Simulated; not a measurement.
# F6K2Ir, a composed functional: a self-consistent calculation at fixed positions

Program: an electronic-structure code (development build), plane waves with its own PAW datasets. The cell is strained, with displaced atoms. It was generated, and needn't be a real material.

## Input

Lengths are in Å, energies in eV and positions fractional. Keys for the starting density, mixing and convergence are left out.

```yaml
crystal:
  lattice:
    - [5.848294, 0.022839, 0.021823]
    - [-2.904368, 5.02163, -0.099618]
    - [0.017532, -0.082289, 4.613246]
  atoms:
    - { symbol: F, position: [0.127382, 0.806749, 0.246658] }
    - { symbol: F, position: [0.178103, 0.329684, 0.176468] }
    - { symbol: F, position: [0.648976, 0.868573, 0.205387] }
    - { symbol: F, position: [0.828008, 0.166973, 0.780249] }
    - { symbol: F, position: [0.331145, 0.181139, 0.807199] }
    - { symbol: F, position: [0.817878, 0.651282, 0.802874] }
    - { symbol: K, position: [0.344904, 0.653788, 0.690202] }
    - { symbol: K, position: [0.615011, 0.331106, 0.281416] }
    - { symbol: Ir, position: [0.008538, 0.005929, 0.968466] }
kpoints:
  mp_grid: { grid: [4, 4, 4], shift: [0.5, 0.5, 0.5] }
magnetization:
  spin_polarized: false
scf:
  occupations: { method: fermi_dirac, width: 0.0165 }
  lower_state_search: "off"
hamiltonian:
  pseudopotentials: { kind: paw }
  xc: { exchange: { pbe: 0.24, rpbe: 0.76 }, correlation: pbe }
basis:
  ecutwfc: 420
```

## Result

- Free energy: -19888.6782 eV per cell, -2209.8531 eV per atom (its zero depends on the PAW datasets)
- Energy extrapolated to zero smearing: -19888.6682 eV per cell
- Valence electrons: 77
- k-points at the start of the run: 32
- Spin: not polarised

Electrons near each atom are the smooth valence density's integral over a sphere (radii in Å: F 0.96, K 1.40, Ir 1.40). The spheres may overlap, only waves up to 11 Å⁻¹ are summed, and the values aren't ionic charges.

| Atom | Electrons |
|---|---|
| F 1 | 6.67 |
| F 2 | 6.78 |
| F 3 | 6.67 |
| F 4 | 6.71 |
| F 5 | 6.82 |
| F 6 | 6.74 |
| K 7 | 7.83 |
| K 8 | 7.84 |
| Ir 9 | 16.64 |

Long-wave Fourier components of the smooth valence density, as the integral over the cell of the density times exp(-iG·r), in electrons:

| h k l | d, Å | Re | Im |
|---|---|---|---|
| 1 0 0 | 5.074 | 10.4 | -1.11 |
| 1 -1 0 | 5.038 | 15.3 | -0.06 |
| 0 1 0 | 5.030 | 11.9 | -1.83 |
| 0 0 1 | 4.611 | 19.2 | 2.12 |
| 0 1 -1 | 3.461 | 11.2 | -3.82 |
| 1 -1 1 | 3.444 | 13.4 | 2.97 |
| 1 0 -1 | 3.432 | 14.7 | -2.49 |
| 1 0 1 | 3.393 | 11.4 | 2.83 |
| 1 -1 -1 | 3.361 | 16.1 | -2.51 |
| 0 1 1 | 3.341 | 13.7 | -2.91 |
| 2 -1 0 | 2.924 | 8.20 | -4.31 |
| 1 1 0 | 2.919 | 7.98 | 3.39 |
| 1 -2 0 | 2.899 | 7.33 | 5.79 |
| 2 0 0 | 2.537 | -6.08 | -2.66 |

This state isn't known to be the ground state.
